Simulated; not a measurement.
# CuO2Ca2Br2, r2SCAN with spin-orbit coupling: a self-consistent calculation at fixed positions

Program: an electronic-structure code (development build), plane waves with its own PAW datasets. The cell is strained, with displaced atoms. It was generated, and needn't be a real material.

## Input

Lengths are in Å, energies in eV and positions fractional. Keys for the starting density, mixing and convergence are left out.

```yaml
crystal:
  lattice:
    - [0.071734, 3.887588, -0.069048]
    - [3.880611, 0.071734, 0.133048]
    - [1.679794, 2.133475, -8.502676]
  atoms:
    - { symbol: Cu, position: [0.001131, 0.993249, 0.001017], spin: 1, spin_axis: [0.1882, 0.23902, -0.9526] }
    - { symbol: O, position: [0.480367, 0.004837, 0.000604] }
    - { symbol: O, position: [0.000858, 0.489157, 0.000658] }
    - { symbol: Ca, position: [0.411013, 0.408208, 0.182308] }
    - { symbol: Ca, position: [0.588216, 0.595418, 0.807672] }
    - { symbol: Br, position: [0.16468, 0.160617, 0.666476] }
    - { symbol: Br, position: [0.827996, 0.821797, 0.345574] }
kpoints:
  mp_grid: { grid: [5, 5, 2], shift: [0.5, 0.5, 0.5] }
magnetization:
  noncollinear: true
  spin_orbit: true
scf:
  occupations: { method: fermi_dirac, width: 0.1388 }
hamiltonian:
  pseudopotentials: { kind: paw_fr }
  xc: r2scan
basis:
  ecutwfc: 500
```

## Result

- Free energy: -16997.3217 eV per cell, -2428.1888 eV per atom (its zero depends on the PAW datasets)
- Energy extrapolated to zero smearing: -16997.2936 eV per cell
- Valence electrons: 65
- k-points at the start of the run: 50
- Spin: spinor wavefunctions
- Total spin moment of the cell: about (0.0, 0.1, -0.2) μB

Electrons near each atom are the smooth valence density's integral over a sphere (radii in Å: Cu 1.40, O 0.95, Ca 1.40, Br 1.40). The spheres may overlap, only waves up to 11 Å⁻¹ are summed, and the values aren't ionic charges. The spin moments are the program's own, under a smooth weight round each atom that overlaps its neighbours', so an atom can show some of a neighbour's spin and they needn't add up to the total.

| Atom | Electrons | Spin moment (x, y, z), μB |
|---|---|---|
| Cu 1 | 19.22 | 0.03, 0.04, -0.17 |
| O 2 | 5.72 | 0.01, 0.01, -0.04 |
| O 3 | 5.71 | 0.01, 0.01, -0.04 |
| Ca 4 | 8.46 | 0.00, 0.00, 0.00 |
| Ca 5 | 8.42 | 0.00, 0.00, 0.00 |
| Br 6 | 6.17 | 0.00, 0.00, 0.00 |
| Br 7 | 6.15 | 0.00, 0.00, 0.00 |

Long-wave Fourier components of the smooth valence density, as its integral over the cell times exp(-iG·r), in electrons:

| h k l | d, Å | Re | Im |
|---|---|---|---|
| 0 0 1 | 8.515 | 30.1 | 0.29 |
| 0 0 2 | 4.258 | 13.2 | -0.60 |
| 0 1 0 | 3.834 | 8.77 | 0.52 |
| 1 0 1 | 3.818 | 8.98 | -1.30 |
| 1 0 0 | 3.756 | 8.60 | -0.70 |
| 0 1 1 | 3.719 | 8.70 | -0.08 |
| 0 1 -1 | 3.308 | 10.5 | -0.49 |
| 1 0 2 | 3.263 | 10.9 | -0.38 |
| 1 0 -1 | 3.150 | 10.3 | -1.05 |
| 0 1 2 | 3.099 | 10.7 | 0.22 |
| 0 0 3 | 2.838 | 18.0 | -1.91 |
| 1 1 1 | 2.797 | 20.9 | 0.21 |
| 1 -1 0 | 2.690 | 20.1 | -1.03 |
| 1 1 0 | 2.676 | 7.25 | -0.39 |

This state isn't known to be the ground state.
